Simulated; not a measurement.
# O6TbNbBa2, a composed functional: a self-consistent calculation at fixed positions

Program: an electronic-structure code (development build), plane waves with its own PAW datasets. The cell is a known structure type with other elements put in, then strained and with its atoms displaced. It was generated, and needn't be a real material.

## Input

Lengths are in Å, energies in eV and positions fractional. Keys for the starting density, mixing and convergence are left out.

```yaml
crystal:
  lattice:
    - [3.027824, 3.020974, 4.267019]
    - [3.028036, -3.021076, 4.26694]
    - [3.047789, 3.020863, -4.266937]
  atoms:
    - { symbol: O, position: [0.274912, 0.942617, 0.159747] }
    - { symbol: O, position: [0.237561, 0.51246, 0.79391] }
    - { symbol: O, position: [0.732153, 0.025392, 0.791449] }
    - { symbol: O, position: [0.782464, 0.496102, 0.207775] }
    - { symbol: Tb, position: [0.987695, 0.518568, 0.488158] }
    - { symbol: O, position: [0.283166, 0.539313, 0.265889] }
    - { symbol: O, position: [0.7312, 0.419919, 0.706689] }
    - { symbol: Nb, position: [0.536956, 0.451102, 0.997469] }
    - { symbol: Ba, position: [0.755518, 0.969265, 0.229777] }
    - { symbol: Ba, position: [0.229177, 0.001861, 0.724892] }
kpoints:
  mp_grid: { grid: [4, 4, 4], shift: [0.0, 0.0, 0.5] }
magnetization:
  spin_polarized: false
scf:
  occupations: { method: fermi_dirac }
  lower_state_search: "off"
hamiltonian:
  pseudopotentials: { kind: paw }
  xc: { exchange: { b88: 0.75, slater: 0.25 }, correlation: vwn5 }
basis:
  ecutwfc: 420
```

## Result

- Free energy: -29925.3180 eV per cell, -2992.5318 eV per atom (its zero depends on the PAW datasets)
- Energy extrapolated to zero smearing: -29924.9556 eV per cell
- Valence electrons: 88
- k-points at the start of the run: 32
- Spin: not polarised

Electrons near each atom are the smooth valence density's integral over a sphere (radii in Å: O 0.95, Tb 1.40, Nb 1.40, Ba 1.40). The spheres may overlap, only waves up to 11 Å⁻¹ are summed, and the values aren't ionic charges.

| Atom | Electrons |
|---|---|
| O 1 | 5.62 |
| O 2 | 5.63 |
| O 3 | 5.84 |
| O 4 | 5.78 |
| Tb 5 | 17.04 |
| O 6 | 5.77 |
| O 7 | 5.70 |
| Nb 8 | 12.20 |
| Ba 9 | 7.39 |
| Ba 10 | 7.39 |

Long-wave Fourier components of the smooth valence density, as its integral over the cell times exp(-iG·r), in electrons:

| h k l | d, Å | Re | Im |
|---|---|---|---|
| 0 0 1 | 4.955 | -0.39 | -0.50 |
| 1 1 0 | 4.944 | 0.23 | 1.88 |
| 1 0 0 | 4.931 | 5.16 | 3.30 |
| 0 1 -1 | 4.931 | 1.44 | -5.45 |
| 0 1 0 | 4.284 | -22.0 | 0.03 |
| 1 0 1 | 4.284 | -21.6 | -0.64 |
| 1 1 -1 | 4.267 | 22.1 | -2.68 |
| 1 1 1 | 3.038 | 15.2 | 3.19 |
| 1 0 -1 | 3.026 | -16.8 | 0.16 |
| 0 1 -2 | 3.026 | -14.8 | 3.64 |
| 1 -1 1 | 3.021 | 14.7 | -0.29 |
| 1 2 -1 | 3.021 | -17.3 | 1.72 |
| 2 1 0 | 3.021 | -18.5 | -2.28 |
| 0 1 1 | 2.588 | 12.1 | 0.17 |

This state isn't known to be the ground state.
